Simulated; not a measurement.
# TbB2Co3, PBE: a self-consistent calculation at fixed positions

Program: an electronic-structure code (development build), plane waves with its own PAW datasets. The cell is strained, with displaced atoms. It was generated, and needn't be a real material.

## Input

Lengths are in Å, energies in eV and positions fractional. Keys for the starting density, mixing and convergence are left out.

```yaml
crystal:
  lattice:
    - [4.846762, 0.10021, -0.012119]
    - [-2.336597, 4.214477, 0.068408]
    - [-0.007226, 0.042928, 2.931008]
  atoms:
    - { symbol: Tb, position: [0.004431, 0.990716, 0.01207] }
    - { symbol: B, position: [0.370256, 0.740879, 0.037733] }
    - { symbol: B, position: [0.707193, 0.34077, 0.97216] }
    - { symbol: Co, position: [0.456004, 0.004263, 0.531438] }
    - { symbol: Co, position: [0.507323, 0.515669, 0.450053] }
    - { symbol: Co, position: [0.977973, 0.462401, 0.49095] }
kpoints:
  mp_grid: { grid: [4, 4, 6], shift: [0.0, 0.5, 0.5] }
magnetization:
  spin_polarized: true
scf:
  occupations: { method: fermi_dirac }
hamiltonian:
  pseudopotentials: { kind: paw }
  xc: pbe
basis:
  ecutwfc: 420
```

## Result

- Free energy: -25635.5170 eV per cell, -4272.5862 eV per atom (its zero depends on the PAW datasets)
- Energy extrapolated to zero smearing: -25635.4229 eV per cell
- Valence electrons: 76
- k-points at the start of the run: 48
- Spin: collinear
- Total spin moment of the cell: about 6.3 μB

Electrons near each atom are the smooth valence density's integral over a sphere (radii in Å: Tb 1.40, B 1.15, Co 1.39). The spheres may overlap, only waves up to 11 Å⁻¹ are summed, and the values aren't ionic charges. The spin moments are the program's own, from other spheres that don't overlap.

| Atom | Electrons | Spin moment, μB |
|---|---|---|
| Tb 1 | 17.20 | 5.95 |
| B 2 | 3.44 | -0.01 |
| B 3 | 3.43 | -0.01 |
| Co 4 | 17.95 | 0.07 |
| Co 5 | 17.45 | 0.18 |
| Co 6 | 17.69 | 0.06 |

Long-wave Fourier components of the smooth valence density, as its integral over the cell times exp(-iG·r), in electrons:

| h k l | d, Å | Re | Im |
|---|---|---|---|
| 1 0 0 | 4.287 | -1.62 | -1.19 |
| 0 1 0 | 4.261 | -0.87 | -1.18 |
| 1 -1 0 | 4.138 | -2.26 | -3.41 |
| 0 0 1 | 2.930 | -22.6 | -3.07 |
| 1 1 0 | 2.495 | 1.06 | -9.39 |
| 0 1 1 | 2.448 | 20.1 | 8.05 |
| 1 0 1 | 2.430 | 19.2 | 1.02 |
| 2 -1 0 | 2.422 | -1.85 | 3.98 |
| 1 -1 -1 | 2.413 | 17.9 | 6.36 |
| 1 0 -1 | 2.408 | 18.0 | 0.80 |
| 1 -2 0 | 2.407 | -0.15 | -9.76 |
| 0 1 -1 | 2.382 | 18.3 | -2.91 |
| 1 -1 1 | 2.370 | 19.8 | -4.73 |
| 2 0 0 | 2.144 | 36.0 | 7.13 |

This state isn't known to be the ground state. An open f shell has many self-consistent states, and a run often ends in a higher one.
